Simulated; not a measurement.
# Cs3CrF6, PBE: a self-consistent calculation at fixed positions

Program: an electronic-structure code (development build), plane waves with its own PAW datasets. The cell is a known structure type with other elements put in, then strained and with its atoms displaced. It was generated, and needn't be a real material.

## Input

Lengths are in Å, energies in eV and positions fractional. Keys for the starting density, mixing and convergence are left out.

```yaml
crystal:
  lattice:
    - [-0.071029, 4.465021, 4.713222]
    - [4.628827, -0.118992, 4.761185]
    - [4.498924, 4.383081, 0.01091]
  atoms:
    - { symbol: Cs, position: [0.757666, 0.749826, 0.75444] }
    - { symbol: Cs, position: [0.248095, 0.246164, 0.249876] }
    - { symbol: Cs, position: [0.002446, 0.999244, 0.996963] }
    - { symbol: Cr, position: [0.498708, 0.496834, 0.498168] }
    - { symbol: F, position: [0.291391, 0.697377, 0.6972] }
    - { symbol: F, position: [0.687619, 0.307611, 0.697335] }
    - { symbol: F, position: [0.686413, 0.311857, 0.305544] }
    - { symbol: F, position: [0.291393, 0.694199, 0.316918] }
    - { symbol: F, position: [0.710357, 0.674997, 0.321166] }
    - { symbol: F, position: [0.304737, 0.303722, 0.702257] }
kpoints:
  mp_grid: { grid: [4, 4, 4], shift: [0.0, 0.0, 0.0] }
magnetization:
  spin_polarized: false
scf:
  occupations: { method: fermi_dirac, width: 0.0843 }
  lower_state_search: "off"
hamiltonian:
  pseudopotentials: { kind: paw }
  xc: pbe
basis:
  ecutwfc: 420
```

## Result

- Free energy: -25248.0193 eV per cell, -2524.8019 eV per atom (its zero depends on the PAW datasets)
- Energy extrapolated to zero smearing: -25247.8543 eV per cell
- Valence electrons: 83
- k-points at the start of the run: 36
- Spin: not polarised

Electrons near each atom are the smooth valence density's integral over a sphere (radii in Å: Cs 1.40, Cr 1.40, F 0.96). The spheres may overlap, only waves up to 11 Å⁻¹ are summed, and the values aren't ionic charges.

| Atom | Electrons |
|---|---|
| Cs 1 | 6.69 |
| Cs 2 | 6.69 |
| Cs 3 | 6.75 |
| Cr 4 | 16.17 |
| F 5 | 6.75 |
| F 6 | 6.79 |
| F 7 | 6.79 |
| F 8 | 6.79 |
| F 9 | 6.74 |
| F 10 | 6.75 |

Long-wave Fourier components of the smooth valence density, as its integral over the cell times exp(-iG·r), in electrons:

| h k l | d, Å | Re | Im |
|---|---|---|---|
| 0 1 0 | 5.429 | -20.1 | -0.37 |
| 1 0 0 | 5.357 | -17.7 | -0.61 |
| 1 1 1 | 5.239 | -19.9 | -0.36 |
| 0 0 1 | 5.224 | -19.6 | 0.61 |
| 1 1 0 | 4.731 | 21.9 | 1.43 |
| 0 1 1 | 4.596 | 21.9 | 0.12 |
| 1 0 1 | 4.480 | 21.7 | -0.39 |
| 1 2 1 | 3.317 | 14.9 | 0.55 |
| 1 -1 0 | 3.281 | 14.0 | -3.23 |
| 1 0 -1 | 3.276 | 13.7 | 0.15 |
| 0 1 -1 | 3.266 | 15.1 | -1.52 |
| 2 1 1 | 3.241 | 13.2 | 1.57 |
| 1 1 2 | 3.139 | 13.4 | -1.04 |
| 1 2 0 | 2.859 | -5.07 | 0.12 |

This state isn't known to be the ground state.
